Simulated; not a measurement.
# Yb2Bi4Mg4, PBE: a self-consistent calculation at fixed positions

Program: an electronic-structure code (development build), plane waves with its own PAW datasets. The cell is strained, with displaced atoms. It was generated, and needn't be a real material.

## Input

Lengths are in Å, energies in eV and positions fractional. Keys for the starting density, mixing and convergence are left out.

```yaml
crystal:
  lattice:
    - [7.00478, 4.068858, 0.006208]
    - [-2.347927, 4.091374, -0.000417]
    - [0.005359, 0.002315, 7.55999]
  atoms:
    - { symbol: Yb, position: [0.015855, 0.978488, 0.983229] }
    - { symbol: Yb, position: [0.513749, 0.501745, 0.020639] }
    - { symbol: Bi, position: [0.33709, 0.008429, 0.241338] }
    - { symbol: Bi, position: [0.817524, 0.444695, 0.240058] }
    - { symbol: Bi, position: [0.155194, 0.520711, 0.75657] }
    - { symbol: Bi, position: [0.668647, 0.017695, 0.770308] }
    - { symbol: Mg, position: [0.332793, 0.003019, 0.60414] }
    - { symbol: Mg, position: [0.827982, 0.505538, 0.636704] }
    - { symbol: Mg, position: [0.157302, 0.523813, 0.364469] }
    - { symbol: Mg, position: [0.651234, 0.027172, 0.369718] }
kpoints:
  mp_grid: { grid: [3, 4, 3], shift: [0.0, 0.5, 0.0] }
magnetization:
  spin_polarized: false
scf:
  occupations: { method: fermi_dirac }
  lower_state_search: "off"
hamiltonian:
  pseudopotentials: { kind: paw }
  xc: pbe
basis:
  ecutwfc: 420
```

## Result

- Free energy: -84875.6131 eV per cell, -8487.5613 eV per atom (its zero depends on the PAW datasets)
- Energy extrapolated to zero smearing: -84875.5508 eV per cell
- Valence electrons: 148
- k-points at the start of the run: 18
- Spin: not polarised

Electrons near each atom are the smooth valence density's integral over a sphere (radii in Å: Yb 1.40, Bi 1.40, Mg 1.40). The spheres may overlap, only waves up to 11 Å⁻¹ are summed, and the values aren't ionic charges.

| Atom | Electrons |
|---|---|
| Yb 1 | 22.03 |
| Yb 2 | 22.04 |
| Bi 3 | 13.13 |
| Bi 4 | 13.10 |
| Bi 5 | 13.08 |
| Bi 6 | 13.06 |
| Mg 7 | 8.91 |
| Mg 8 | 8.92 |
| Mg 9 | 8.88 |
| Mg 10 | 9.02 |

Long-wave Fourier components of the smooth valence density, as its integral over the cell times exp(-iG·r), in electrons:

| h k l | d, Å | Re | Im |
|---|---|---|---|
| 1 0 0 | 8.101 | -1.06 | 1.06 |
| 0 0 1 | 7.560 | 22.2 | -1.66 |
| 1 0 1 | 5.531 | -0.23 | 9.43 |
| 1 0 -1 | 5.523 | 1.38 | -6.00 |
| 0 1 0 | 4.717 | 0.48 | -1.40 |
| 1 1 0 | 4.086 | 7.71 | -0.60 |
| 1 -1 0 | 4.067 | -6.03 | -8.88 |
| 2 0 0 | 4.050 | 2.33 | -9.90 |
| 0 1 -1 | 4.002 | 4.14 | -0.29 |
| 0 1 1 | 4.002 | -5.31 | 5.30 |
| 0 0 2 | 3.780 | -3.74 | 0.39 |
| 1 1 1 | 3.595 | 29.2 | -3.13 |
| 1 1 -1 | 3.594 | 60.2 | 2.32 |
| 1 -1 1 | 3.583 | 33.7 | -0.93 |

This state isn't known to be the ground state.
